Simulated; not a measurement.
# O8As2Os2, PBE: a self-consistent calculation at fixed positions

Program: an electronic-structure code (development build), plane waves with its own PAW datasets. The cell is disordered. It was generated, and needn't be a real material.

## Input

Lengths are in Å, energies in eV and positions fractional. Keys for the starting density, mixing and convergence are left out.

```yaml
crystal:
  lattice:
    - [5.094388, 0.614619, -0.469495]
    - [1.022871, 5.490981, -1.074525]
    - [0.175769, -0.530494, 5.538476]
  atoms:
    - { symbol: O, position: [0.793264, 0.154781, 0.052333] }
    - { symbol: O, position: [0.986662, 0.7308, 0.612648] }
    - { symbol: O, position: [0.36648, 0.591831, 0.691088] }
    - { symbol: O, position: [0.72228, 0.118834, 0.553196] }
    - { symbol: O, position: [0.910927, 0.816906, 0.295913] }
    - { symbol: O, position: [0.430256, 0.389908, 0.930989] }
    - { symbol: O, position: [0.476888, 0.032594, 0.985916] }
    - { symbol: O, position: [0.149505, 0.934498, 0.110422] }
    - { symbol: As, position: [0.225217, 0.384419, 0.290473] }
    - { symbol: As, position: [0.681703, 0.532078, 0.384022] }
    - { symbol: Os, position: [0.258107, 0.013541, 0.566954], spin: 2.0 }
    - { symbol: Os, position: [0.85917, 0.503979, 0.891954], spin: 2.0 }
kpoints:
  mp_grid: { grid: [4, 4, 4], shift: [0.5, 0.0, 0.5] }
magnetization:
  spin_polarized: true
scf:
  occupations: { method: fermi_dirac, width: 0.067 }
hamiltonian:
  pseudopotentials: { kind: paw }
  xc: pbe
basis:
  ecutwfc: 420
```

## Result

- Free energy: -36984.6486 eV per cell, -3082.0540 eV per atom (its zero depends on the PAW datasets)
- Energy extrapolated to zero smearing: -36984.5761 eV per cell
- Valence electrons: 110
- k-points at the start of the run: 32
- Spin: collinear
- Total spin moment of the cell: about 2.6 μB

Electrons near each atom are the smooth valence density's integral over a sphere (radii in Å: O 0.95, As 1.40, Os 1.40). The spheres may overlap, only waves up to 11 Å⁻¹ are summed, and the values aren't ionic charges. The spin moments are the program's own, from other spheres that don't overlap.

| Atom | Electrons | Spin moment, μB |
|---|---|---|
| O 1 | 5.27 | -0.04 |
| O 2 | 5.38 | -0.09 |
| O 3 | 5.34 | 0.01 |
| O 4 | 5.27 | -0.25 |
| O 5 | 5.33 | -0.01 |
| O 6 | 5.30 | -0.02 |
| O 7 | 5.28 | -0.10 |
| O 8 | 5.24 | 0.10 |
| As 9 | 13.71 | -0.02 |
| As 10 | 13.74 | -0.02 |
| Os 11 | 14.05 | 1.34 |
| Os 12 | 14.10 | 1.20 |

Long-wave Fourier components of the smooth valence density, as its integral over the cell times exp(-iG·r), in electrons:

| h k l | d, Å | Re | Im |
|---|---|---|---|
| 0 0 1 | 5.353 | -7.65 | -4.67 |
| 0 1 0 | 5.212 | -11.9 | -4.00 |
| 1 0 0 | 4.898 | 3.84 | -1.41 |
| 0 1 -1 | 4.359 | 1.36 | -11.4 |
| 1 1 0 | 4.274 | -3.48 | -4.91 |
| 1 1 -1 | 3.733 | -7.56 | 1.06 |
| 1 0 1 | 3.642 | -0.17 | 2.80 |
| 1 0 -1 | 3.586 | 1.44 | 8.77 |
| 0 1 1 | 3.319 | -5.97 | -3.89 |
| 1 -1 0 | 3.128 | 4.84 | -19.4 |
| 1 1 1 | 3.050 | 2.13 | 6.80 |
| 1 -1 1 | 2.925 | -4.90 | -10.5 |
| 0 1 -2 | 2.689 | 12.2 | 24.8 |
| 1 2 -1 | 2.679 | 1.67 | 9.50 |

This state isn't known to be the ground state.
